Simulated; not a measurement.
# Sn2SbAs3Zn2, r2SCAN: a self-consistent calculation at fixed positions

Program: an electronic-structure code (development build), plane waves with its own PAW datasets. The cell is a crystal's, with a point defect. It was generated, and needn't be a real material.

## Input

Lengths are in Å, energies in eV and positions fractional. Keys for the starting density, mixing and convergence are left out.

```yaml
crystal:
  lattice:
    - [-0.006981, 5.923289, -0.00117]
    - [5.929729, -0.006981, 0.010194]
    - [2.95118, 2.959324, -5.931276]
  atoms:
    - { symbol: Sn, position: [0.468464, 0.460145, 0.014612] }
    - { symbol: Sn, position: [0.229157, 0.728662, 0.517844] }
    - { symbol: Sb, position: [0.319109, 0.319131, 0.756401] }
    - { symbol: As, position: [0.589696, 0.087426, 0.247446] }
    - { symbol: As, position: [0.898421, 0.858729, 0.758269] }
    - { symbol: As, position: [0.098704, 0.641082, 0.262013] }
    - { symbol: Zn, position: [0.053952, 0.01044, 0.015159] }
    - { symbol: Zn, position: [0.745998, 0.243288, 0.467411] }
kpoints:
  mp_grid: { grid: [4, 4, 3], shift: [0.0, 0.0, 0.0] }
magnetization:
  spin_polarized: false
scf:
  occupations: { method: fermi_dirac }
  lower_state_search: "off"
hamiltonian:
  pseudopotentials: { kind: paw }
  xc: r2scan
basis:
  ecutwfc: 500
```

## Result

- Free energy: -39819.4146 eV per cell, -4977.4268 eV per atom (its zero depends on the PAW datasets)
- Energy extrapolated to zero smearing: -39819.4093 eV per cell
- Valence electrons: 112
- k-points at the start of the run: 26
- Spin: not polarised

Electrons near each atom are the smooth valence density's integral over a sphere (radii in Å: Sn 1.40, Sb 1.40, As 1.40, Zn 1.40). The spheres may overlap, only waves up to 11 Å⁻¹ are summed, and the values aren't ionic charges.

| Atom | Electrons |
|---|---|
| Sn 1 | 12.25 |
| Sn 2 | 12.59 |
| Sb 3 | 13.68 |
| As 4 | 14.25 |
| As 5 | 14.07 |
| As 6 | 14.24 |
| Zn 7 | 11.90 |
| Zn 8 | 11.08 |

Long-wave Fourier components of the smooth valence density, as its integral over the cell times exp(-iG·r), in electrons:

| h k l | d, Å | Re | Im |
|---|---|---|---|
| 0 0 1 | 5.936 | 0.62 | -3.46 |
| 0 1 0 | 5.312 | 4.28 | -0.53 |
| 1 0 1 | 5.301 | 2.61 | 1.87 |
| 1 0 0 | 5.299 | 4.81 | -10.5 |
| 0 1 1 | 5.298 | 2.22 | -5.30 |
| 1 -1 0 | 4.196 | -1.24 | -8.95 |
| 1 1 1 | 4.186 | 0.55 | -5.65 |
| 1 -1 1 | 3.430 | 36.7 | 38.2 |
| 1 1 0 | 3.424 | 22.6 | 42.6 |
| 1 -1 -1 | 3.422 | 37.2 | -44.1 |
| 1 1 2 | 3.417 | 41.4 | -37.6 |
| 0 1 -1 | 3.297 | 1.91 | -3.40 |
| 1 0 2 | 3.291 | -8.45 | -0.33 |
| 1 0 -1 | 3.290 | -5.82 | -9.29 |

This state isn't known to be the ground state.
